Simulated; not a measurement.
# Li2Br2, a composed functional: a self-consistent calculation at fixed positions

Program: an electronic-structure code (development build), plane waves with its own PAW datasets. The cell is strained, with displaced atoms. It was generated, and needn't be a real material.

## Input

Lengths are in Å, energies in eV and positions fractional. Keys for the starting density, mixing and convergence are left out.

```yaml
crystal:
  lattice:
    - [-2.80753, 5.676811, 2.829483]
    - [2.810136, -0.001512, 2.835113]
    - [2.809153, 2.839481, -0.00053]
  atoms:
    - { symbol: Li, position: [0.001134, 0.011751, 0.975571] }
    - { symbol: Li, position: [0.491336, 0.487509, 0.01146] }
    - { symbol: Br, position: [0.242764, 0.745519, 0.492308] }
    - { symbol: Br, position: [0.741056, 0.25972, 0.496759] }
kpoints:
  mp_grid: { grid: [3, 5, 6], shift: [0.0, 0.0, 0.0] }
magnetization:
  spin_polarized: false
scf:
  occupations: { method: fermi_dirac }
  lower_state_search: "off"
hamiltonian:
  pseudopotentials: { kind: paw }
  xc: { exchange: pbe, correlation: vwn5 }
basis:
  ecutwfc: 420
```

## Result

- Free energy: -6067.7195 eV per cell, -1516.9299 eV per atom (its zero depends on the PAW datasets)
- Energy extrapolated to zero smearing: -6067.7195 eV per cell
- Valence electrons: 20
- k-points at the start of the run: 46
- Spin: not polarised

Electrons near each atom are the smooth valence density's integral over a sphere (radii in Å: Li 1.40, Br 1.40). The spheres may overlap, only waves up to 11 Å⁻¹ are summed, and the values aren't ionic charges.

| Atom | Electrons |
|---|---|
| Li 1 | 2.40 |
| Li 2 | 2.41 |
| Br 3 | 6.16 |
| Br 4 | 6.15 |

Long-wave Fourier components of the smooth valence density, as its integral over the cell times exp(-iG·r), in electrons:

| h k l | d, Å | Re | Im |
|---|---|---|---|
| 1 0 0 | 6.525 | -0.06 | -0.14 |
| 1 0 1 | 3.421 | -0.08 | 0.31 |
| 0 1 0 | 3.417 | -0.33 | -0.29 |
| 0 1 1 | 3.394 | 0.42 | 0.15 |
| 1 -1 0 | 3.267 | -3.01 | -0.38 |
| 0 0 1 | 3.265 | -3.04 | -0.08 |
| 1 1 1 | 3.264 | -3.00 | -0.21 |
| 2 0 0 | 3.262 | -2.99 | -0.52 |
| 2 0 1 | 2.839 | 8.65 | 1.01 |
| 1 1 0 | 2.834 | 8.66 | 0.27 |
| 1 -1 -1 | 2.809 | 8.55 | 0.10 |
| 2 1 1 | 2.601 | -0.20 | -0.11 |
| 2 -1 0 | 2.593 | 0.23 | 0.08 |
| 1 0 -1 | 2.590 | 0.07 | -0.49 |

This state isn't known to be the ground state.
